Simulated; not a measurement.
# Ca2Cu4O8, PBE +U: a self-consistent calculation at fixed positions

Program: an electronic-structure code (development build), plane waves with its own PAW datasets. The cell is a known structure type with other elements put in, then strained and with its atoms displaced. It was generated, and needn't be a real material.

## Input

Lengths are in Å, energies in eV and positions fractional. Keys for the starting density, mixing and convergence are left out.

```yaml
crystal:
  lattice:
    - [0.047599, 5.815505, 0.051806]
    - [5.941512, 0.047599, -0.094947]
    - [3.074194, 2.888099, -4.866838]
  atoms:
    - { symbol: Ca, position: [0.380439, 0.129861, 0.741345] }
    - { symbol: Ca, position: [0.622859, 0.878526, 0.25111] }
    - { symbol: Cu, position: [0.505201, 0.504817, 0.996288], spin: 1.0 }
    - { symbol: Cu, position: [0.008228, 0.48692, 0.500855], spin: 1.0 }
    - { symbol: Cu, position: [0.00624, 0.502643, 0.001328], spin: 1.0 }
    - { symbol: Cu, position: [0.004566, 0.99751, 0.500969], spin: 1.0 }
    - { symbol: O, position: [0.36651, 0.483131, 0.353455] }
    - { symbol: O, position: [0.978316, 0.288767, 0.847987] }
    - { symbol: O, position: [0.78217, 0.167523, 0.354762] }
    - { symbol: O, position: [0.672385, 0.863951, 0.850691] }
    - { symbol: O, position: [0.637959, 0.51689, 0.639998] }
    - { symbol: O, position: [0.011553, 0.725273, 0.150679] }
    - { symbol: O, position: [0.225953, 0.831143, 0.65301] }
    - { symbol: O, position: [0.327632, 0.127609, 0.147275] }
kpoints:
  mp_grid: { grid: [4, 4, 4], shift: [0.0, 0.0, 0.5] }
magnetization:
  spin_polarized: true
scf:
  occupations: { method: fermi_dirac }
  lower_state_search: "off"
hamiltonian:
  pseudopotentials: { kind: paw }
  xc: pbe
  hubbard:
    projectors: all-electron-ortho-atomic
    sites: [{ species: Cu, l: d, u_eff: 5.21 }]
basis:
  ecutwfc: 420
```

## Result

- Free energy: -34665.6119 eV per cell, -2476.1151 eV per atom (its zero depends on the PAW datasets)
- Energy extrapolated to zero smearing: -34665.5819 eV per cell
- Valence electrons: 144
- k-points at the start of the run: 32
- Spin: collinear, with every site's spin moment under 0.01 μB

Electrons near each atom are the smooth valence density's integral over a sphere (radii in Å: Ca 1.40, Cu 1.40, O 0.95). The spheres may overlap, only waves up to 11 Å⁻¹ are summed, and the values aren't ionic charges.

| Atom | Electrons |
|---|---|
| Ca 1 | 8.55 |
| Ca 2 | 8.54 |
| Cu 3 | 18.82 |
| Cu 4 | 19.22 |
| Cu 5 | 18.95 |
| Cu 6 | 19.08 |
| O 7 | 5.57 |
| O 8 | 5.56 |
| O 9 | 5.55 |
| O 10 | 5.55 |
| O 11 | 5.53 |
| O 12 | 5.53 |
| O 13 | 5.56 |
| O 14 | 5.54 |

Long-wave Fourier components of the smooth valence density, as its integral over the cell times exp(-iG·r), in electrons:

| h k l | d, Å | Re | Im |
|---|---|---|---|
| 0 1 1 | 5.138 | -22.8 | 1.62 |
| 1 0 0 | 5.026 | 23.0 | -0.96 |
| 0 1 0 | 4.991 | -23.1 | -0.31 |
| 1 0 1 | 4.945 | -22.6 | 0.79 |
| 0 0 1 | 4.843 | -0.85 | 0.52 |
| 1 1 1 | 4.189 | -0.27 | 0.94 |
| 1 -1 0 | 4.120 | -0.14 | 1.56 |
| 1 -1 -1 | 3.195 | -7.30 | -0.98 |
| 1 1 2 | 3.184 | 7.21 | 0.44 |
| 1 1 0 | 3.153 | -7.61 | -0.81 |
| 1 -1 1 | 3.084 | 7.33 | -1.14 |
| 0 2 1 | 2.969 | -10.9 | -3.94 |
| 2 0 1 | 2.907 | 10.1 | 0.24 |
| 0 1 2 | 2.876 | -26.9 | -1.67 |

This state isn't known to be the ground state.
